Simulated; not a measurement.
# CoO2H2, revPBE: a self-consistent calculation at fixed positions

Program: an electronic-structure code (development build), plane waves with its own PAW datasets. The cell is strained, with displaced atoms. It was generated, and needn't be a real material.

## Input

Lengths are in Å, energies in eV and positions fractional. Keys for the starting density, mixing and convergence are left out.

```yaml
crystal:
  lattice:
    - [3.198411, -0.031788, 0.021887]
    - [-1.626735, 2.824709, -0.010605]
    - [0.031965, 0.00057, 4.685073]
  atoms:
    - { symbol: Co, position: [0.993592, 0.972482, 0.994046], spin: 3.0 }
    - { symbol: O, position: [0.376256, 0.666087, 0.219063] }
    - { symbol: O, position: [0.679352, 0.362084, 0.776194] }
    - { symbol: H, position: [0.313554, 0.71298, 0.423042] }
    - { symbol: H, position: [0.709496, 0.357544, 0.579021] }
kpoints:
  mp_grid: { grid: [6, 6, 4], shift: [0.0, 0.0, 0.0] }
magnetization:
  spin_polarized: true
  magnetic_field: 5.46
scf:
  occupations: { method: fermi_dirac }
hamiltonian:
  pseudopotentials: { kind: paw }
  xc: revpbe
basis:
  ecutwfc: 420
```

## Result

- Free energy: -6297.7987 eV per cell, -1259.5597 eV per atom (its zero depends on the PAW datasets)
- Energy extrapolated to zero smearing: -6297.7826 eV per cell
- Valence electrons: 31
- k-points at the start of the run: 76
- Spin: collinear
- Total spin moment of the cell: about 3.0 μB

Electrons near each atom are the smooth valence density's integral over a sphere (radii in Å: Co 1.39, O 0.95, H 0.66). The spheres may overlap, only waves up to 11 Å⁻¹ are summed, and the values aren't ionic charges. The spin moments are the program's own, from other spheres that don't overlap.

| Atom | Electrons | Spin moment, μB |
|---|---|---|
| Co 1 | 16.42 | 2.49 |
| O 2 | 5.83 | 0.07 |
| O 3 | 5.91 | 0.06 |
| H 4 | 0.98 | 0.00 |
| H 5 | 1.17 | 0.00 |

Long-wave Fourier components of the smooth valence density, as the integral over the cell of the density times exp(-iG·r), in electrons:

| h k l | d, Å | Re | Im |
|---|---|---|---|
| 0 0 1 | 4.685 | 15.3 | 0.59 |
| 0 1 0 | 2.808 | 6.52 | 2.60 |
| 1 -1 0 | 2.803 | 8.48 | -1.45 |
| 1 0 0 | 2.756 | 6.79 | 1.37 |
| 1 -1 1 | 2.418 | 18.3 | -1.42 |
| 0 1 1 | 2.409 | 16.8 | 1.76 |
| 0 1 -1 | 2.408 | 4.07 | 2.24 |
| 1 -1 -1 | 2.393 | 3.66 | -1.09 |
| 1 0 1 | 2.388 | 4.09 | 1.93 |
| 1 0 -1 | 2.363 | 16.6 | -0.99 |
| 0 0 2 | 2.342 | 4.16 | 0.59 |
| 1 -1 2 | 1.808 | 11.4 | -0.73 |
| 0 1 2 | 1.799 | 12.2 | 2.05 |
| 0 1 -2 | 1.798 | 10.3 | 0.65 |

This state isn't known to be the ground state.
